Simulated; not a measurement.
# Cd4Mg4, PBE0: a self-consistent calculation at fixed positions

Program: an electronic-structure code (development build), plane waves with its own PAW datasets. The cell is strained, with displaced atoms. It was generated, and needn't be a real material.

## Input

Lengths are in Å, energies in eV and positions fractional. Keys for the starting density, mixing and convergence are left out.

```yaml
crystal:
  lattice:
    - [5.095393, 3.294171, 0.008008]
    - [-5.095134, 3.293771, -0.003431]
    - [0.00603, 0.003742, 5.384067]
  atoms:
    - { symbol: Cd, position: [0.6262, 0.367244, 0.199607] }
    - { symbol: Cd, position: [0.122949, 0.866496, 0.186525] }
    - { symbol: Cd, position: [0.870888, 0.110947, 0.830539] }
    - { symbol: Cd, position: [0.372193, 0.623829, 0.835965] }
    - { symbol: Mg, position: [0.341266, 0.109387, 0.681235] }
    - { symbol: Mg, position: [0.860258, 0.638922, 0.695952] }
    - { symbol: Mg, position: [0.116029, 0.376414, 0.32156] }
    - { symbol: Mg, position: [0.614848, 0.86271, 0.302601] }
kpoints:
  mp_grid: { grid: [2, 2, 3], shift: [0, 0, 0] }
magnetization:
  spin_polarized: false
scf:
  occupations: { method: fermi_dirac }
hamiltonian:
  pseudopotentials: { kind: paw }
  xc: pbe0
basis:
  ecutwfc: 420
```

## Result

The hybrid ran on the mesh above. Its free energy and density were then corrected to a 3×3×4 mesh, by adding the change that a PBE run showed between the two meshes.

- Free energy: -40727.5096 eV per cell, -5090.9387 eV per atom (its zero depends on the PAW datasets)
- Valence electrons: 120
- k-points at the start of the run: 8
- Spin: not polarised

Electrons near each atom are the smooth valence density's integral over a sphere (radii in Å: Cd 1.40, Mg 1.40). The spheres may overlap, only waves up to 11 Å⁻¹ are summed, and the values aren't ionic charges.

| Atom | Electrons |
|---|---|
| Cd 1 | 18.73 |
| Cd 2 | 18.74 |
| Cd 3 | 18.73 |
| Cd 4 | 18.73 |
| Mg 5 | 8.82 |
| Mg 6 | 8.83 |
| Mg 7 | 8.82 |
| Mg 8 | 8.83 |

Long-wave Fourier components of the smooth valence density, as its integral over the cell times exp(-iG·r), in electrons:

| h k l | d, Å | Re | Im |
|---|---|---|---|
| 1 0 0 | 5.533 | 0.94 | -0.31 |
| 0 1 0 | 5.532 | 1.48 | 2.77 |
| 0 0 1 | 5.384 | 16.5 | -2.41 |
| 1 -1 0 | 5.095 | 1.32 | 0.18 |
| 1 0 1 | 3.863 | 0.79 | 1.67 |
| 0 1 -1 | 3.858 | 2.17 | -0.04 |
| 0 1 1 | 3.858 | -0.60 | 4.48 |
| 1 0 -1 | 3.854 | -0.71 | -1.10 |
| 1 -1 1 | 3.705 | -27.3 | 9.02 |
| 1 -1 -1 | 3.697 | 25.7 | -0.10 |
| 1 1 0 | 3.294 | 28.1 | -0.15 |
| 2 -1 0 | 3.019 | 0.39 | 0.24 |
| 1 -2 0 | 3.019 | 1.42 | -1.02 |
| 1 1 1 | 2.812 | 32.4 | 1.07 |

This state isn't known to be the ground state.
